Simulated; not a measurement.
# Eu4Zn4As6, PBE: a self-consistent calculation at fixed positions

Program: an electronic-structure code (development build), plane waves with its own PAW datasets. The cell is strained, with displaced atoms. It was generated, and needn't be a real material.

## Input

Lengths are in Å, energies in eV and positions fractional. Keys for the starting density, mixing and convergence are left out.

```yaml
crystal:
  lattice:
    - [-0.031121, 4.334977, 0.035397]
    - [8.156935, -2.226118, -0.096655]
    - [-0.887168, 2.095084, -9.509513]
  atoms:
    - { symbol: Eu, position: [0.25922, 0.861133, 0.341809] }
    - { symbol: Eu, position: [0.770846, 0.16267, 0.656896] }
    - { symbol: Eu, position: [0.34024, 0.765601, 0.977134] }
    - { symbol: Eu, position: [0.617835, 0.261409, 0.068537] }
    - { symbol: Zn, position: [0.055899, 0.778645, 0.6933] }
    - { symbol: Zn, position: [0.923732, 0.226009, 0.32885] }
    - { symbol: Zn, position: [0.373987, 0.458945, 0.666207] }
    - { symbol: Zn, position: [0.581753, 0.527157, 0.353823] }
    - { symbol: As, position: [0.071933, 0.02101, 0.849522] }
    - { symbol: As, position: [0.849307, 0.966296, 0.106972] }
    - { symbol: As, position: [0.148921, 0.520797, 0.220341] }
    - { symbol: As, position: [0.840819, 0.463567, 0.786381] }
    - { symbol: As, position: [0.392291, 0.196881, 0.478096] }
    - { symbol: As, position: [0.67321, 0.768536, 0.534638] }
kpoints:
  mp_grid: { grid: [5, 3, 2], shift: [0.0, 0.5, 0.5] }
magnetization:
  spin_polarized: false
scf:
  occupations: { method: fermi_dirac }
  lower_state_search: "off"
hamiltonian:
  pseudopotentials: { kind: paw }
  xc: pbe
basis:
  ecutwfc: 420
```

## Result

- Free energy: -77461.6866 eV per cell, -5532.9776 eV per atom (its zero depends on the PAW datasets)
- Energy extrapolated to zero smearing: -77459.9568 eV per cell
- Valence electrons: 206
- k-points at the start of the run: 15
- Spin: not polarised

Electrons near each atom are the smooth valence density's integral over a sphere (radii in Å: Eu 1.40, Zn 1.40, As 1.40). The spheres may overlap, only waves up to 11 Å⁻¹ are summed, and the values aren't ionic charges.

| Atom | Electrons |
|---|---|
| Eu 1 | 14.80 |
| Eu 2 | 14.91 |
| Eu 3 | 14.75 |
| Eu 4 | 14.69 |
| Zn 5 | 11.25 |
| Zn 6 | 11.18 |
| Zn 7 | 11.26 |
| Zn 8 | 11.25 |
| As 9 | 14.10 |
| As 10 | 14.13 |
| As 11 | 14.15 |
| As 12 | 14.20 |
| As 13 | 14.22 |
| As 14 | 14.14 |

Long-wave Fourier components of the smooth valence density, as its integral over the cell times exp(-iG·r), in electrons:

| h k l | d, Å | Re | Im |
|---|---|---|---|
| 0 0 1 | 9.534 | -12.3 | 0.78 |
| 0 1 0 | 8.114 | 6.33 | -1.97 |
| 0 1 -1 | 6.444 | 9.07 | 2.28 |
| 0 1 1 | 5.944 | 7.54 | 5.53 |
| 0 0 2 | 4.767 | -11.1 | -4.77 |
| 0 1 -2 | 4.265 | 32.3 | 4.07 |
| 1 -1 1 | 4.110 | -3.51 | 11.4 |
| 1 0 0 | 4.106 | 4.42 | 4.95 |
| 1 -1 0 | 4.101 | -7.58 | -2.34 |
| 0 2 0 | 4.057 | -8.37 | 6.66 |
| 1 0 1 | 4.044 | 4.68 | 9.23 |
| 0 1 2 | 3.971 | 19.2 | 5.49 |
| 0 2 -1 | 3.848 | 17.2 | 9.60 |
| 0 2 1 | 3.628 | 21.1 | 10.3 |

This state isn't known to be the ground state.
